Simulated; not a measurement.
# RuSe, PBE with spin-orbit coupling: a self-consistent calculation at fixed positions

Program: an electronic-structure code (development build), plane waves with its own PAW datasets. The cell is a known structure type with other elements put in, at an estimated volume. It was generated, and needn't be a real material.

## Input

Lengths are in Å, energies in eV and positions fractional. Keys for the starting density, mixing and convergence are left out.

```yaml
crystal:
  lattice:
    - [0.0, 2.743168, 2.743168]
    - [2.743168, 0.0, 2.743168]
    - [2.743168, 2.743168, 0.0]
  atoms:
    - { symbol: Ru, position: [0.0, 0.0, 0.0], spin: 2, spin_axis: [0.70711, 0.70711, 0.0] }
    - { symbol: Se, position: [0.25, 0.25, 0.25] }
kpoints:
  mp_grid: { grid: [6, 6, 6], shift: [0.0, 0.0, 0.0] }
magnetization:
  noncollinear: true
  spin_orbit: true
scf:
  occupations: { method: fermi_dirac }
hamiltonian:
  pseudopotentials: { kind: paw_fr }
  xc: pbe
basis:
  ecutwfc: 420
```

## Result

- Free energy: -11349.2150 eV per cell, -5674.6075 eV per atom (its zero depends on the PAW datasets)
- Energy extrapolated to zero smearing: -11349.1864 eV per cell
- Valence electrons: 32
- k-points at the start of the run: 75
- Spin: spinor wavefunctions, with every site's spin moment under 0.01 μB

Electrons near each atom are the smooth valence density's integral over a sphere (radii in Å: Ru 1.40, Se 1.40). The spheres may overlap, only waves up to 11 Å⁻¹ are summed, and the values aren't ionic charges.

| Atom | Electrons |
|---|---|
| Ru 1 | 15.30 |
| Se 2 | 15.49 |

Long-wave Fourier components of the smooth valence density, as its integral over the cell times exp(-iG·r), in electrons:

| h k l | d, Å | Re | Im |
|---|---|---|---|
| 0 0 1 | 3.167 | 10.1 | -11.2 |
| 0 1 0 | 3.167 | 10.1 | -11.2 |
| 1 0 0 | 3.167 | 10.1 | -11.2 |
| 1 1 1 | 3.167 | 10.1 | 11.2 |
| 0 1 1 | 2.743 | -1.32 | 0.00 |
| 1 0 1 | 2.743 | -1.32 | 0.00 |
| 1 1 0 | 2.743 | -1.32 | 0.00 |
| 0 1 -1 | 1.940 | 13.0 | 0.00 |
| 1 0 -1 | 1.940 | 13.0 | 0.00 |
| 1 1 2 | 1.940 | 13.0 | 0.00 |
| 1 -1 0 | 1.940 | 13.0 | 0.00 |
| 1 2 1 | 1.940 | 13.0 | 0.00 |
| 2 1 1 | 1.940 | 13.0 | 0.00 |
| 0 1 2 | 1.654 | 3.97 | 6.28 |

This state isn't known to be the ground state.
